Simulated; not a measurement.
# SnCs2Cl6, PBE: a self-consistent calculation at fixed positions

Program: an electronic-structure code (development build), plane waves with its own PAW datasets. The cell is strained, with displaced atoms. It was generated, and needn't be a real material.

## Input

Lengths are in Å, energies in eV and positions fractional. Keys for the starting density, mixing and convergence are left out.

```yaml
crystal:
  lattice:
    - [0.027543, 5.33296, 5.158906]
    - [5.232352, 0.146448, 5.040002]
    - [5.304779, 5.286483, 0.07402]
  atoms:
    - { symbol: Sn, position: [0.995737, 0.010292, 0.991039] }
    - { symbol: Cs, position: [0.248258, 0.26665, 0.244595] }
    - { symbol: Cs, position: [0.745774, 0.762891, 0.737244] }
    - { symbol: Cl, position: [0.766069, 0.236307, 0.238724] }
    - { symbol: Cl, position: [0.234758, 0.760303, 0.231595] }
    - { symbol: Cl, position: [0.240064, 0.767942, 0.758395] }
    - { symbol: Cl, position: [0.770136, 0.2333, 0.764023] }
    - { symbol: Cl, position: [0.232867, 0.237292, 0.772536] }
    - { symbol: Cl, position: [0.771711, 0.765707, 0.242658] }
kpoints:
  mp_grid: { grid: [3, 3, 3], shift: [0.0, 0.5, 0.0] }
magnetization:
  spin_polarized: false
scf:
  occupations: { method: fermi_dirac }
  lower_state_search: "off"
hamiltonian:
  pseudopotentials: { kind: paw }
  xc: pbe
basis:
  ecutwfc: 420
```

## Result

- Free energy: -23856.2106 eV per cell, -2650.6901 eV per atom (its zero depends on the PAW datasets)
- Energy extrapolated to zero smearing: -23856.2106 eV per cell
- Valence electrons: 74
- k-points at the start of the run: 14
- Spin: not polarised

Electrons near each atom are the smooth valence density's integral over a sphere (radii in Å: Sn 1.40, Cs 1.40, Cl 1.28). The spheres may overlap, only waves up to 11 Å⁻¹ are summed, and the values aren't ionic charges.

| Atom | Electrons |
|---|---|
| Sn 1 | 12.35 |
| Cs 2 | 6.69 |
| Cs 3 | 6.69 |
| Cl 4 | 6.22 |
| Cl 5 | 6.22 |
| Cl 6 | 6.22 |
| Cl 7 | 6.25 |
| Cl 8 | 6.25 |
| Cl 9 | 6.25 |

Long-wave Fourier components of the smooth valence density, as the integral over the cell of the density times exp(-iG·r), in electrons:

| h k l | d, Å | Re | Im |
|---|---|---|---|
| 1 1 1 | 6.079 | 16.2 | 0.06 |
| 1 0 0 | 6.039 | 15.4 | 0.20 |
| 0 0 1 | 5.962 | 14.4 | 0.54 |
| 0 1 0 | 5.853 | 14.6 | -0.67 |
| 0 1 1 | 5.254 | 10.5 | 0.13 |
| 1 0 1 | 5.233 | 10.6 | -0.78 |
| 1 1 0 | 5.060 | 10.7 | 0.40 |
| 1 1 2 | 3.744 | 9.04 | -0.17 |
| 2 1 1 | 3.708 | 9.34 | 0.78 |
| 1 -1 0 | 3.672 | 8.90 | 2.11 |
| 1 0 -1 | 3.661 | 8.96 | -0.89 |
| 1 2 1 | 3.628 | 8.89 | 0.03 |
| 0 1 -1 | 3.571 | 8.62 | -2.89 |
| 2 1 2 | 3.195 | 6.86 | 0.60 |

This state isn't known to be the ground state.
